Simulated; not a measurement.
# O4Al2Rb2, r2SCAN: a self-consistent calculation at fixed positions

Program: an electronic-structure code (development build), plane waves with its own PAW datasets. The cell is strained, with displaced atoms. It was generated, and needn't be a real material.

## Input

Lengths are in Å, energies in eV and positions fractional. Keys for the starting density, mixing and convergence are left out.

```yaml
crystal:
  lattice:
    - [0.080955, 4.018019, 4.082623]
    - [4.075059, -0.068727, 4.232305]
    - [3.896202, 3.988843, 0.11013]
  atoms:
    - { symbol: O, position: [0.12266, 0.12185, 0.129692] }
    - { symbol: O, position: [0.628043, 0.118736, 0.120331] }
    - { symbol: O, position: [0.12224, 0.112119, 0.626272] }
    - { symbol: O, position: [0.128177, 0.636533, 0.111715] }
    - { symbol: Al, position: [0.001645, 0.996362, 0.005964] }
    - { symbol: Al, position: [0.249391, 0.261618, 0.254417] }
    - { symbol: Rb, position: [0.497866, 0.495986, 0.505372] }
    - { symbol: Rb, position: [0.74943, 0.748743, 0.757312] }
kpoints:
  mp_grid: { grid: [4, 4, 4], shift: [0.0, 0.5, 0.0] }
magnetization:
  spin_polarized: false
scf:
  occupations: { method: fermi_dirac }
  lower_state_search: "off"
hamiltonian:
  pseudopotentials: { kind: paw }
  xc: r2scan
basis:
  ecutwfc: 500
```

## Result

- Free energy: -9922.5176 eV per cell, -1240.3147 eV per atom (its zero depends on the PAW datasets)
- Energy extrapolated to zero smearing: -9922.5176 eV per cell
- Valence electrons: 48
- k-points at the start of the run: 32
- Spin: not polarised

Electrons near each atom are the smooth valence density's integral over a sphere (radii in Å: O 0.95, Al 1.40, Rb 1.40). The spheres may overlap, only waves up to 11 Å⁻¹ are summed, and the values aren't ionic charges.

| Atom | Electrons |
|---|---|
| O 1 | 5.81 |
| O 2 | 5.87 |
| O 3 | 5.89 |
| O 4 | 5.83 |
| Al 5 | 4.90 |
| Al 6 | 4.38 |
| Rb 7 | 7.46 |
| Rb 8 | 7.46 |

Long-wave Fourier components of the smooth valence density, as the integral over the cell of the density times exp(-iG·r), in electrons:

| h k l | d, Å | Re | Im |
|---|---|---|---|
| 0 1 0 | 4.803 | 3.78 | -2.34 |
| 1 1 1 | 4.694 | 2.43 | 3.44 |
| 1 0 0 | 4.571 | 3.14 | -3.00 |
| 0 0 1 | 4.524 | 3.63 | -2.49 |
| 1 1 0 | 4.096 | 1.12 | 0.20 |
| 1 0 1 | 4.037 | 0.17 | 0.16 |
| 0 1 1 | 3.938 | -0.12 | 0.21 |
| 1 2 1 | 2.935 | 8.71 | 1.39 |
| 0 1 -1 | 2.887 | 8.56 | 1.03 |
| 2 1 1 | 2.863 | 8.39 | 0.02 |
| 1 -1 0 | 2.853 | 8.36 | -0.33 |
| 1 1 2 | 2.786 | 8.01 | -0.07 |
| 1 0 -1 | 2.752 | 7.78 | 0.22 |
| 1 2 0 | 2.515 | -8.58 | -8.91 |

This state isn't known to be the ground state.
